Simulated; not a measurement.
# Co4Se8, r2SCAN: a self-consistent calculation at fixed positions

Program: an electronic-structure code (development build), plane waves with its own PAW datasets. The cell is a known structure type with other elements put in, then strained and with its atoms displaced. It was generated, and needn't be a real material.

## Input

Lengths are in Å, energies in eV and positions fractional. Keys for the starting density, mixing and convergence are left out.

```yaml
crystal:
  lattice:
    - [5.997225, 0.02159, 0.025959]
    - [0.02159, 5.934941, -0.019343]
    - [0.025959, -0.019343, 6.050941]
  atoms:
    - { symbol: Co, position: [0.027214, 0.017346, 0.029854] }
    - { symbol: Co, position: [0.524792, 0.016005, 0.546256] }
    - { symbol: Co, position: [0.464959, 0.515484, 0.98058] }
    - { symbol: Co, position: [0.028677, 0.49734, 0.512036] }
    - { symbol: Se, position: [0.394197, 0.409911, 0.34958] }
    - { symbol: Se, position: [0.148891, 0.66945, 0.877698] }
    - { symbol: Se, position: [0.887116, 0.1145, 0.589739] }
    - { symbol: Se, position: [0.601818, 0.915994, 0.13011] }
    - { symbol: Se, position: [0.600822, 0.611912, 0.585092] }
    - { symbol: Se, position: [0.912737, 0.44585, 0.154092] }
    - { symbol: Se, position: [0.094156, 0.878368, 0.403457] }
    - { symbol: Se, position: [0.434481, 0.091433, 0.932497] }
kpoints:
  mp_grid: { grid: [3, 3, 3], shift: [0.5, 0.5, 0.0] }
magnetization:
  spin_polarized: false
scf:
  occupations: { method: fermi_dirac }
  lower_state_search: "off"
hamiltonian:
  pseudopotentials: { kind: paw }
  xc: r2scan
basis:
  ecutwfc: 500
```

## Result

- Free energy: -64347.6473 eV per cell, -5362.3039 eV per atom (its zero depends on the PAW datasets)
- Energy extrapolated to zero smearing: -64347.4711 eV per cell
- Valence electrons: 196
- k-points at the start of the run: 14
- Spin: not polarised

Electrons near each atom are the smooth valence density's integral over a sphere (radii in Å: Co 1.39, Se 1.40). The spheres may overlap, only waves up to 11 Å⁻¹ are summed, and the values aren't ionic charges.

| Atom | Electrons |
|---|---|
| Co 1 | 16.48 |
| Co 2 | 16.65 |
| Co 3 | 16.73 |
| Co 4 | 16.81 |
| Se 5 | 15.24 |
| Se 6 | 15.24 |
| Se 7 | 15.32 |
| Se 8 | 15.81 |
| Se 9 | 15.19 |
| Se 10 | 15.02 |
| Se 11 | 15.31 |
| Se 12 | 15.92 |

Long-wave Fourier components of the smooth valence density, as the integral over the cell of the density times exp(-iG·r), in electrons:

| h k l | d, Å | Re | Im |
|---|---|---|---|
| 0 0 1 | 6.051 | -2.96 | -6.56 |
| 1 0 0 | 5.997 | -3.80 | -6.69 |
| 0 1 0 | 5.935 | 1.91 | 7.16 |
| 1 0 1 | 4.278 | -7.74 | -17.8 |
| 0 1 -1 | 4.251 | 9.56 | -2.37 |
| 1 0 -1 | 4.241 | -9.84 | -4.89 |
| 1 1 0 | 4.234 | 4.54 | 10.7 |
| 0 1 1 | 4.223 | 1.50 | 6.23 |
| 1 -1 0 | 4.203 | -7.78 | 6.41 |
| 1 1 1 | 3.471 | 7.50 | 5.15 |
| 1 -1 1 | 3.469 | 5.15 | -13.5 |
| 1 1 -1 | 3.466 | 9.16 | -6.20 |
| 1 -1 -1 | 3.435 | 9.94 | 1.95 |
| 0 0 2 | 3.025 | 60.5 | -11.3 |

This state isn't known to be the ground state. Spin polarisation was switched off, and a magnetic state may lie much lower.
